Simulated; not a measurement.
# Fe2Li2P2Ge2N3Ce3Ni2, a composed functional: a self-consistent calculation at fixed positions

Program: an electronic-structure code (development build), plane waves with its own PAW datasets. The cell is a stack of two films. It was generated, and needn't be a real material.

## Input

Lengths are in Å, energies in eV and positions fractional. Keys for the starting density, mixing and convergence are left out.

```yaml
crystal:
  lattice:
    - [3.67215, -0.000649, 0.000131]
    - [-0.000649, 3.670476, -0.000193]
    - [0.000599, -0.000882, 16.777487]
  atoms:
    - { symbol: Fe, position: [0.029541, 0.964691, 0.182203] }
    - { symbol: Fe, position: [0.517648, 0.481667, 0.177037] }
    - { symbol: Li, position: [0.542466, 0.944512, 0.085916] }
    - { symbol: Li, position: [0.020906, 0.487052, 0.258433] }
    - { symbol: P, position: [0.503405, 0.968023, 0.259715] }
    - { symbol: P, position: [0.040365, 0.467592, 0.087144] }
    - { symbol: Ge, position: [0.10221, 0.756984, 0.463067] }
    - { symbol: Ge, position: [0.113936, 0.797181, 0.963202] }
    - { symbol: "N", position: [0.095187, 0.767455, 0.564826] }
    - { symbol: "N", position: [0.12046, 0.768993, 0.861791] }
    - { symbol: Ce, position: [0.636151, 0.279124, 0.878968] }
    - { symbol: Ce, position: [0.587172, 0.275184, 0.546786] }
    - { symbol: "N", position: [0.633654, 0.277088, 0.71756] }
    - { symbol: Ce, position: [0.110675, 0.8121, 0.718991] }
    - { symbol: Ni, position: [0.114373, 0.247521, 0.39464] }
    - { symbol: Ni, position: [0.612352, 0.73966, 0.396407] }
kpoints:
  mp_grid: { grid: [5, 5, 1], shift: [0.0, 0.0, 0.0] }
magnetization:
  spin_polarized: false
scf:
  occupations: { method: fermi_dirac }
  lower_state_search: standard
hamiltonian:
  pseudopotentials: { kind: paw }
  xc: { exchange: r2scan, correlation: pbesol }
basis:
  ecutwfc: 500
```

## Result

- Free energy: -52195.6552 eV per cell, -3262.2284 eV per atom (its zero depends on the PAW datasets)
- Energy extrapolated to zero smearing: -52195.3572 eV per cell
- Valence electrons: 163
- k-points at the start of the run: 13
- Spin: not polarised

Electrons near each atom are the smooth valence density's integral over a sphere (radii in Å: Fe 1.40, Li 1.40, P 1.39, Ge 1.40, N 1.02, Ce 1.40, Ni 1.38). The spheres may overlap, only waves up to 11 Å⁻¹ are summed, and the values aren't ionic charges.

| Atom | Electrons |
|---|---|
| Fe 1 | 16.37 |
| Fe 2 | 16.32 |
| Li 3 | 3.34 |
| Li 4 | 3.68 |
| P 5 | 5.07 |
| P 6 | 4.80 |
| Ge 7 | 14.76 |
| Ge 8 | 13.86 |
| N 9 | 5.09 |
| N 10 | 5.11 |
| Ce 11 | 9.40 |
| Ce 12 | 9.39 |
| N 13 | 4.74 |
| Ce 14 | 9.31 |
| Ni 15 | 18.05 |
| Ni 16 | 18.17 |

Long-wave Fourier components of the smooth valence density, as its integral over the cell times exp(-iG·r), in electrons:

| h k l | d, Å | Re | Im |
|---|---|---|---|
| 0 0 1 | 16.777 | -15.8 | -28.9 |
| 0 0 2 | 8.389 | 6.95 | 16.1 |
| 0 0 3 | 5.593 | -23.8 | -14.7 |
| 0 0 4 | 4.194 | -16.9 | 51.0 |
| 1 0 0 | 3.672 | 15.3 | -12.9 |
| 0 1 0 | 3.671 | 3.07 | 20.4 |
| 1 0 1 | 3.587 | -1.22 | 0.96 |
| 1 0 -1 | 3.587 | 1.57 | -1.47 |
| 0 1 -1 | 3.586 | 0.76 | -1.85 |
| 0 1 1 | 3.586 | 3.40 | 2.29 |
| 1 0 2 | 3.364 | 13.5 | -2.09 |
| 1 0 -2 | 3.364 | 6.35 | -14.6 |
| 0 1 -2 | 3.363 | 6.32 | 12.2 |
| 0 1 2 | 3.362 | -5.58 | 14.2 |

This state isn't known to be the ground state.
